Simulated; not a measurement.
# Fe2Br4, RPBE: a self-consistent calculation at fixed positions

Program: an electronic-structure code (development build), plane waves with its own PAW datasets. The cell is a known structure type with other elements put in, then strained and with its atoms displaced. It was generated, and needn't be a real material.

## Input

Lengths are in Å, energies in eV and positions fractional. Keys for the starting density, mixing and convergence are left out.

```yaml
crystal:
  lattice:
    - [6.309799, -0.096298, -0.079551]
    - [-0.100655, 6.670544, 0.062886]
    - [-0.052434, 0.039655, 4.102789]
  atoms:
    - { symbol: Fe, position: [0.004265, 0.001542, 0.983575], spin: 4, spin_axis: [-0.01278, 0.00966, 0.99987] }
    - { symbol: Fe, position: [0.509747, 0.504311, 0.483845], spin: -4, spin_axis: [-0.01278, 0.00966, 0.99987] }
    - { symbol: Br, position: [0.263035, 0.33359, 0.00495] }
    - { symbol: Br, position: [0.725149, 0.664993, 0.001697] }
    - { symbol: Br, position: [0.760128, 0.158927, 0.514794] }
    - { symbol: Br, position: [0.237178, 0.840072, 0.488963] }
kpoints:
  mp_grid: { grid: [3, 3, 5], shift: [0.5, 0.5, 0.0] }
magnetization:
  noncollinear: true
  spin_orbit: false
scf:
  occupations: { method: fermi_dirac }
hamiltonian:
  pseudopotentials: { kind: paw }
  xc: rpbe
basis:
  ecutwfc: 420
```

## Result

- Free energy: -20130.5966 eV per cell, -3355.0994 eV per atom (its zero depends on the PAW datasets)
- Energy extrapolated to zero smearing: -20130.4758 eV per cell
- Valence electrons: 60
- k-points at the start of the run: 23
- Spin: spinor wavefunctions
- Total spin moment of the cell: about (0.0, 0.0, 0.0) μB

Electrons near each atom are the smooth valence density's integral over a sphere (radii in Å: Fe 1.40, Br 1.40). The spheres may overlap, only waves up to 11 Å⁻¹ are summed, and the values aren't ionic charges. The spin moments are the program's own, under a smooth weight round each atom that overlaps its neighbours', so an atom can show some of a neighbour's spin and they needn't add up to the total.

| Atom | Electrons | Spin moment (x, y, z), μB |
|---|---|---|
| Fe 1 | 14.77 | -0.04, 0.03, 3.32 |
| Fe 2 | 14.78 | 0.04, -0.03, -3.30 |
| Br 3 | 6.06 | 0.00, 0.00, -0.02 |
| Br 4 | 6.08 | 0.00, 0.00, -0.05 |
| Br 5 | 6.05 | 0.00, 0.00, 0.04 |
| Br 6 | 6.05 | 0.00, 0.00, 0.04 |

Long-wave Fourier components of the smooth valence density, as the integral over the cell of the density times exp(-iG·r), in electrons:

| h k l | d, Å | Re | Im |
|---|---|---|---|
| 0 1 0 | 6.667 | 0.41 | 0.23 |
| 1 0 0 | 6.306 | -0.51 | 0.43 |
| 1 -1 0 | 4.652 | 27.9 | -0.44 |
| 1 1 0 | 4.514 | 27.3 | -1.89 |
| 0 0 1 | 4.101 | 0.01 | -0.06 |
| 0 1 1 | 3.522 | 17.0 | 2.14 |
| 1 0 -1 | 3.478 | 23.2 | -3.59 |
| 0 1 -1 | 3.465 | 16.0 | -3.09 |
| 1 0 1 | 3.400 | 21.9 | 1.39 |
| 0 2 0 | 3.334 | 17.6 | -0.94 |
| 2 0 0 | 3.153 | 10.9 | -2.61 |
| 1 -1 -1 | 3.125 | 10.8 | 0.58 |
| 1 1 -1 | 3.044 | -9.49 | 0.14 |
| 1 -1 1 | 3.030 | 9.66 | 0.23 |

This state isn't known to be the ground state.
